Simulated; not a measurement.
# H, PBE: a self-consistent calculation at fixed positions

Program: an electronic-structure code (development build), plane waves with its own PAW datasets. The cell is a known structure type with other elements put in, then strained and with its atoms displaced. It was generated, and needn't be a real material.

## Input

Lengths are in Å, energies in eV and positions fractional. Keys for the starting density, mixing and convergence are left out.

```yaml
crystal:
  lattice:
    - [-1.201569, 1.226709, 1.220125]
    - [1.210898, -1.20278, 1.205525]
    - [1.194001, 1.195213, -1.196196]
  atoms:
    - { symbol: H, position: [0.963935, 0.915139, 0.968958] }
kpoints:
  mp_grid: { grid: [10, 10, 10], shift: [0.0, 0.5, 0.5] }
magnetization:
  spin_polarized: false
scf:
  occupations: { method: fermi_dirac }
  lower_state_search: "off"
hamiltonian:
  pseudopotentials: { kind: paw }
  xc: pbe
basis:
  ecutwfc: 420
```

## Result

- Free energy: -14.1160 eV per cell, -14.1160 eV per atom (its zero depends on the PAW datasets)
- Energy extrapolated to zero smearing: -14.1122 eV per cell
- Valence electrons: 1
- k-points at the start of the run: 500
- Spin: not polarised

Electrons near each atom are the smooth valence density's integral over a sphere (radii in Å: H 0.66). The spheres may overlap, only waves up to 11 Å⁻¹ are summed, and the values aren't ionic charges.

| Atom | Electrons |
|---|---|
| H 1 | 0.40 |

Long-wave Fourier components of the smooth valence density, as its integral over the cell times exp(-iG·r), in electrons:

| h k l | d, Å | Re | Im |
|---|---|---|---|
| 1 0 0 | 1.731 | 0.21 | 0.05 |
| 0 1 0 | 1.714 | 0.18 | 0.10 |
| 1 -1 0 | 1.712 | 0.20 | -0.06 |
| 1 0 -1 | 1.701 | 0.20 | 0.01 |
| 0 0 1 | 1.701 | 0.20 | 0.04 |
| 0 1 -1 | 1.697 | 0.19 | 0.07 |
| 1 1 -1 | 1.213 | 0.08 | 0.05 |
| 1 -1 1 | 1.211 | 0.09 | -0.01 |
| 1 -1 -1 | 1.202 | 0.08 | -0.04 |
| 1 1 0 | 0.997 | 0.04 | 0.04 |
| 2 -1 0 | 0.995 | 0.05 | 0.00 |
| 2 0 -1 | 0.994 | 0.05 | 0.01 |
| 1 0 1 | 0.993 | 0.05 | 0.02 |
| 0 1 1 | 0.988 | 0.04 | 0.04 |

This state isn't known to be the ground state.
